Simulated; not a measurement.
# K3Au3Sb2, PBE: a self-consistent calculation at fixed positions

Program: an electronic-structure code (development build), plane waves with its own PAW datasets. The cell is strained, with displaced atoms. It was generated, and needn't be a real material.

## Input

Lengths are in Å, energies in eV and positions fractional. Keys for the starting density, mixing and convergence are left out.

```yaml
crystal:
  lattice:
    - [6.417712, -0.139065, 0.058439]
    - [-3.32929, 5.276077, 0.009317]
    - [-3.181365, 1.856548, 7.304167]
  atoms:
    - { symbol: K, position: [0.457864, 0.490641, 0.486975] }
    - { symbol: Au, position: [0.505841, 0.002757, 0.999293] }
    - { symbol: Au, position: [0.977878, 0.458053, 0.972938] }
    - { symbol: Au, position: [0.452091, 0.434419, 0.987141] }
    - { symbol: Sb, position: [0.235991, 0.771907, 0.730735] }
    - { symbol: Sb, position: [0.746209, 0.260338, 0.240521] }
    - { symbol: K, position: [0.093435, 0.967126, 0.180424] }
    - { symbol: K, position: [0.931426, 0.153524, 0.728669] }
kpoints:
  mp_grid: { grid: [4, 4, 3], shift: [0.0, 0.0, 0.5] }
magnetization:
  spin_polarized: false
scf:
  occupations: { method: fermi_dirac }
  lower_state_search: "off"
hamiltonian:
  pseudopotentials: { kind: paw }
  xc: pbe
basis:
  ecutwfc: 420
```

## Result

- Free energy: -57032.6615 eV per cell, -7129.0827 eV per atom (its zero depends on the PAW datasets)
- Energy extrapolated to zero smearing: -57032.6595 eV per cell
- Valence electrons: 114
- k-points at the start of the run: 26
- Spin: not polarised

Electrons near each atom are the smooth valence density's integral over a sphere (radii in Å: K 1.40, Au 1.40, Sb 1.40). The spheres may overlap, only waves up to 11 Å⁻¹ are summed, and the values aren't ionic charges.

| Atom | Electrons |
|---|---|
| K 1 | 7.80 |
| Au 2 | 17.99 |
| Au 3 | 17.98 |
| Au 4 | 17.91 |
| Sb 5 | 13.29 |
| Sb 6 | 13.38 |
| K 7 | 7.90 |
| K 8 | 7.88 |

Long-wave Fourier components of the smooth valence density, as its integral over the cell times exp(-iG·r), in electrons:

| h k l | d, Å | Re | Im |
|---|---|---|---|
| 0 0 1 | 7.319 | 45.6 | 4.39 |
| 1 -1 -1 | 5.390 | -10.2 | 1.28 |
| 1 0 0 | 5.228 | -9.17 | -4.74 |
| 0 1 0 | 5.045 | -9.23 | -15.5 |
| 1 -1 0 | 4.985 | -26.9 | 0.06 |
| 1 0 -1 | 4.767 | -24.5 | -4.20 |
| 0 1 1 | 4.729 | -20.2 | -13.8 |
| 1 -1 -2 | 3.894 | 12.4 | 3.30 |
| 1 0 1 | 3.878 | 8.93 | 3.73 |
| 0 1 -1 | 3.748 | 9.44 | -7.17 |
| 0 0 2 | 3.659 | 15.8 | -2.00 |
| 1 -1 1 | 3.463 | -24.0 | -6.98 |
| 0 1 2 | 3.381 | -20.1 | -16.9 |
| 1 0 -2 | 3.357 | -23.7 | 0.15 |

This state isn't known to be the ground state.
